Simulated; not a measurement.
# CrO3Cl2, r2SCAN: a self-consistent calculation at fixed positions

Program: an electronic-structure code (development build), plane waves with its own PAW datasets. The system is an isolated atom, molecule or cluster in a periodic box.

## Input

Lengths are in Å, energies in eV and positions fractional. Keys for the starting density, mixing and convergence are left out.

```yaml
crystal:
  lattice:
    - [15.275695, 0.0, 0.0]
    - [0.0, 15.275695, 0.0]
    - [0.0, 0.0, 15.275695]
  atoms:
    - { symbol: Cr, position: [0.5, 0.5, 0.5] }
    - { symbol: O, position: [0.62113003, 0.5, 0.5] }
    - { symbol: O, position: [0.439434985, 0.604901683, 0.5] }
    - { symbol: O, position: [0.439434985, 0.395098317, 0.5] }
    - { symbol: Cl, position: [0.5, 0.5, 0.644893225] }
    - { symbol: Cl, position: [0.5, 0.5, 0.355106775] }
kpoints:
  mp_grid: { grid: [1, 1, 1], shift: [0.0, 0.0, 0.0] }
magnetization:
  spin_polarized: false
scf:
  occupations: { method: fermi_dirac }
  lower_state_search: "off"
hamiltonian:
  pseudopotentials: { kind: paw }
  xc: r2scan
basis:
  ecutwfc: 500
```

## Result

- Free energy: -7247.9747 eV per cell, -1207.9958 eV per atom (its zero depends on the PAW datasets)
- Energy extrapolated to zero smearing: -7247.7508 eV per cell
- Valence electrons: 46
- k-points at the start of the run: 1
- Spin: not polarised

Electrons near each atom are the smooth valence density's integral over a sphere (radii in Å: Cr 1.40, O 0.95, Cl 1.28). The spheres may overlap, only waves up to 11 Å⁻¹ are summed, and the values aren't ionic charges.

| Atom | Electrons |
|---|---|
| Cr 1 | 14.29 |
| O 2 | 5.35 |
| O 3 | 5.35 |
| O 4 | 5.35 |
| Cl 5 | 6.08 |
| Cl 6 | 6.08 |

Long-wave Fourier components of the smooth valence density, as its integral over the cell times exp(-iG·r), in electrons:

| h k l | d, Å | Re | Im |
|---|---|---|---|
| 0 0 1 | 15.276 | -39.9 | 0.00 |
| 0 1 0 | 15.276 | -42.5 | 0.00 |
| 1 0 0 | 15.276 | -42.5 | -0.32 |
| 0 1 1 | 10.802 | 36.6 | 0.00 |
| 0 1 -1 | 10.802 | 36.6 | 0.00 |
| 1 0 1 | 10.802 | 36.6 | 0.32 |
| 1 0 -1 | 10.802 | 36.6 | 0.32 |
| 1 1 0 | 10.802 | 39.3 | -0.61 |
| 1 -1 0 | 10.802 | 39.3 | -0.61 |
| 1 1 1 | 8.819 | -33.6 | 0.60 |
| 1 1 -1 | 8.819 | -33.6 | 0.60 |
| 1 -1 1 | 8.819 | -33.6 | 0.60 |
| 1 -1 -1 | 8.819 | -33.6 | 0.60 |
| 0 0 2 | 7.638 | 27.0 | 0.00 |

This state isn't known to be the ground state.
